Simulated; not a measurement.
# InLi2Au, r2SCAN: a self-consistent calculation at fixed positions

Program: an electronic-structure code (development build), plane waves with its own PAW datasets. The cell is disordered. It was generated, and needn't be a real material.

## Input

Lengths are in Å, energies in eV and positions fractional. Keys for the starting density, mixing and convergence are left out.

```yaml
crystal:
  lattice:
    - [5.020985, 0.646745, -0.57595]
    - [0.672962, 3.771156, 0.824892]
    - [0.08107, -0.59921, 4.019318]
  atoms:
    - { symbol: In, position: [0.36153, 0.34927, 0.68994] }
    - { symbol: Li, position: [0.973298, 0.974266, 0.444947] }
    - { symbol: Au, position: [0.490976, 0.835167, 0.24451] }
    - { symbol: Li, position: [0.863577, 0.433658, 0.904456] }
kpoints:
  mp_grid: { grid: [4, 5, 5], shift: [0.0, 0.0, 0.5] }
magnetization:
  spin_polarized: false
scf:
  occupations: { method: cold, width: 0.015 }
  lower_state_search: "off"
hamiltonian:
  pseudopotentials: { kind: paw }
  xc: r2scan
basis:
  ecutwfc: 500
```

## Result

- Free energy: -19186.5203 eV per cell, -4796.6301 eV per atom (its zero depends on the PAW datasets)
- Energy extrapolated to zero smearing: -19186.5203 eV per cell
- Valence electrons: 38
- k-points at the start of the run: 51
- Spin: not polarised

Electrons near each atom are the smooth valence density's integral over a sphere (radii in Å: In 1.40, Li 1.40, Au 1.40). The spheres may overlap, only waves up to 11 Å⁻¹ are summed, and the values aren't ionic charges.

| Atom | Electrons |
|---|---|
| In 1 | 11.51 |
| Li 2 | 2.66 |
| Au 3 | 17.87 |
| Li 4 | 2.66 |

Long-wave Fourier components of the smooth valence density, as its integral over the cell times exp(-iG·r), in electrons:

| h k l | d, Å | Re | Im |
|---|---|---|---|
| 1 0 0 | 4.864 | -18.5 | -6.61 |
| 0 0 1 | 4.018 | -3.25 | -5.22 |
| 0 1 0 | 3.755 | 1.92 | 4.17 |
| 1 1 0 | 3.476 | -6.93 | -4.71 |
| 1 0 -1 | 3.325 | -3.72 | -4.73 |
| 1 0 1 | 2.911 | 4.54 | 9.96 |
| 0 1 1 | 2.898 | 14.6 | -9.67 |
| 1 -1 0 | 2.639 | 1.02 | 7.33 |
| 1 1 -1 | 2.629 | 12.5 | -6.88 |
| 1 1 1 | 2.628 | -15.4 | -2.14 |
| 0 1 -1 | 2.612 | -15.4 | 11.7 |
| 2 0 0 | 2.432 | 9.49 | 9.06 |
| 1 -1 -1 | 2.370 | -13.3 | -9.34 |
| 2 1 0 | 2.363 | 11.2 | 5.05 |

This state isn't known to be the ground state.
